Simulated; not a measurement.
# Er3Ge2NiAl3, a composed functional +U: a self-consistent calculation at fixed positions

Program: an electronic-structure code (development build), plane waves with its own PAW datasets. The cell is a slab in vacuum. It was generated, and needn't be a real material.

## Input

Lengths are in Å, energies in eV and positions fractional. Keys for the starting density, mixing and convergence are left out.

```yaml
crystal:
  lattice:
    - [6.844702, 0.0, 0.0]
    - [-0.02118, -4.16046, 0.0]
    - [0.0, 0.0, 21.7048563]
  atoms:
    - { symbol: Er, position: [0.777658, 0.479944, 0.44893628] }
    - { symbol: Er, position: [0.854573, 0.521208, 0.60838257] }
    - { symbol: Er, position: [0.25382, 0.458607, 0.49361848] }
    - { symbol: Ge, position: [0.421196, 0.979622, 0.42565049] }
    - { symbol: Ge, position: [0.980361, 0.96626, 0.52645219] }
    - { symbol: Ni, position: [0.467951, 0.523951, 0.59742784] }
    - { symbol: Al, position: [0.198218, 0.08108, 0.60116939] }
    - { symbol: Al, position: [0.060582, 0.007293, 0.39161743] }
    - { symbol: Al, position: [0.592347, 0.974891, 0.56405505] }
kpoints:
  mp_grid: { grid: [3, 4, 1], shift: [0.0, 0.5, 0.0] }
magnetization:
  spin_polarized: false
scf:
  occupations: { method: fermi_dirac, width: 0.0522 }
hamiltonian:
  pseudopotentials: { kind: paw }
  xc: { exchange: r2scan, correlation: pbe }
  hubbard:
    projectors: all-electron-ortho-atomic
    sites:
      - { species: Er, l: f, u_eff: 3.45 }
      - { species: Ni, l: d, u_eff: 3.43 }
efield:
  axis: 3
  dipole_correction: true
basis:
  ecutwfc: 500
```

## Result

- Free energy: -52348.8725 eV per cell, -5816.5414 eV per atom (its zero depends on the PAW datasets)
- Energy extrapolated to zero smearing: -52348.8391 eV per cell
- Valence electrons: 121
- k-points at the start of the run: 6
- Spin: not polarised

Electrons near each atom are the smooth valence density's integral over a sphere (radii in Å: Er 1.40, Ge 1.40, Ni 1.38, Al 1.40). The spheres may overlap, only waves up to 11 Å⁻¹ are summed, and the values aren't ionic charges.

| Atom | Electrons |
|---|---|
| Er 1 | 19.98 |
| Er 2 | 20.17 |
| Er 3 | 20.16 |
| Ge 4 | 12.92 |
| Ge 5 | 13.38 |
| Ni 6 | 17.77 |
| Al 7 | 2.16 |
| Al 8 | 1.83 |
| Al 9 | 2.27 |

Eigenvalues of the Hubbard occupation matrices (for one spin):

- Er 1 4f: 0.00 0.92 0.98 0.98 1.00 1.00 1.00
- Er 2 4f: 0.00 0.96 0.97 0.98 0.99 1.00 1.00
- Er 3 4f: 0.00 0.93 0.94 0.98 0.99 0.99 1.00
- Ni 6 3d: 0.84 0.89 0.92 0.94 0.95

Long-wave Fourier components of the smooth valence density, as its integral over the cell times exp(-iG·r), in electrons:

| h k l | d, Å | Re | Im |
|---|---|---|---|
| 0 0 1 | 21.705 | -107 | 13.3 |
| 0 0 2 | 10.852 | 72.4 | -18.3 |
| 0 0 3 | 7.235 | -30.6 | 11.3 |
| 1 0 0 | 6.845 | 0.66 | 5.65 |
| 1 0 1 | 6.528 | -6.60 | -0.39 |
| 1 0 -1 | 6.528 | 3.75 | -5.57 |
| 1 0 2 | 5.789 | 10.8 | -8.64 |
| 1 0 -2 | 5.789 | -3.08 | 0.82 |
| 0 0 4 | 5.426 | -3.09 | 4.79 |
| 1 0 3 | 4.972 | -11.6 | 18.3 |
| 1 0 -3 | 4.972 | -4.31 | 5.94 |
| 0 0 5 | 4.341 | 19.7 | -22.5 |
| 1 0 4 | 4.252 | 9.51 | -25.5 |
| 1 0 -4 | 4.252 | 16.5 | -11.4 |

This state isn't known to be the ground state.
